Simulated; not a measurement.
# LuGe, PBE: a self-consistent calculation at fixed positions

Program: an electronic-structure code (development build), plane waves with its own PAW datasets. The cell is a known structure type with other elements put in, at an estimated volume. It was generated, and needn't be a real material.

## Input

Lengths are in Å, energies in eV and positions fractional. Keys for the starting density, mixing and convergence are left out.

```yaml
crystal:
  lattice:
    - [0.0, 2.864277, 2.864277]
    - [2.864277, 0.0, 2.864277]
    - [2.864277, 2.864277, 0.0]
  atoms:
    - { symbol: Lu, position: [0.5, 0.5, 0.5] }
    - { symbol: Ge, position: [0.0, 0.0, 0.0] }
kpoints:
  mp_grid: { grid: [5, 5, 5], shift: [0.0, 0.0, 0.0] }
magnetization:
  spin_polarized: false
scf:
  occupations: { method: fermi_dirac }
  lower_state_search: "off"
hamiltonian:
  pseudopotentials: { kind: paw }
  xc: pbe
basis:
  ecutwfc: 420
```

## Result

- Free energy: -19028.6087 eV per cell, -9514.3043 eV per atom (its zero depends on the PAW datasets)
- Energy extrapolated to zero smearing: -19028.5845 eV per cell
- Valence electrons: 39
- k-points at the start of the run: 10
- Spin: not polarised

Electrons near each atom are the smooth valence density's integral over a sphere (radii in Å: Lu 1.40, Ge 1.40). The spheres may overlap, only waves up to 11 Å⁻¹ are summed, and the values aren't ionic charges.

| Atom | Electrons |
|---|---|
| Lu 1 | 22.82 |
| Ge 2 | 13.05 |

Long-wave Fourier components of the smooth valence density, as its integral over the cell times exp(-iG·r), in electrons:

| h k l | d, Å | Re | Im |
|---|---|---|---|
| 0 0 1 | 3.307 | -7.85 | 0.00 |
| 0 1 0 | 3.307 | -7.85 | 0.00 |
| 1 0 0 | 3.307 | -7.85 | 0.00 |
| 1 1 1 | 3.307 | -7.85 | 0.00 |
| 0 1 1 | 2.864 | 26.1 | 0.00 |
| 1 0 1 | 2.864 | 26.1 | 0.00 |
| 1 1 0 | 2.864 | 26.1 | 0.00 |
| 0 1 -1 | 2.025 | 20.1 | 0.00 |
| 1 0 -1 | 2.025 | 20.1 | 0.00 |
| 1 1 2 | 2.025 | 20.1 | 0.00 |
| 1 2 1 | 2.025 | 20.1 | 0.00 |
| 1 -1 0 | 2.025 | 20.1 | 0.00 |
| 2 1 1 | 2.025 | 20.1 | 0.00 |
| 0 1 2 | 1.727 | -4.22 | 0.00 |

This state isn't known to be the ground state.
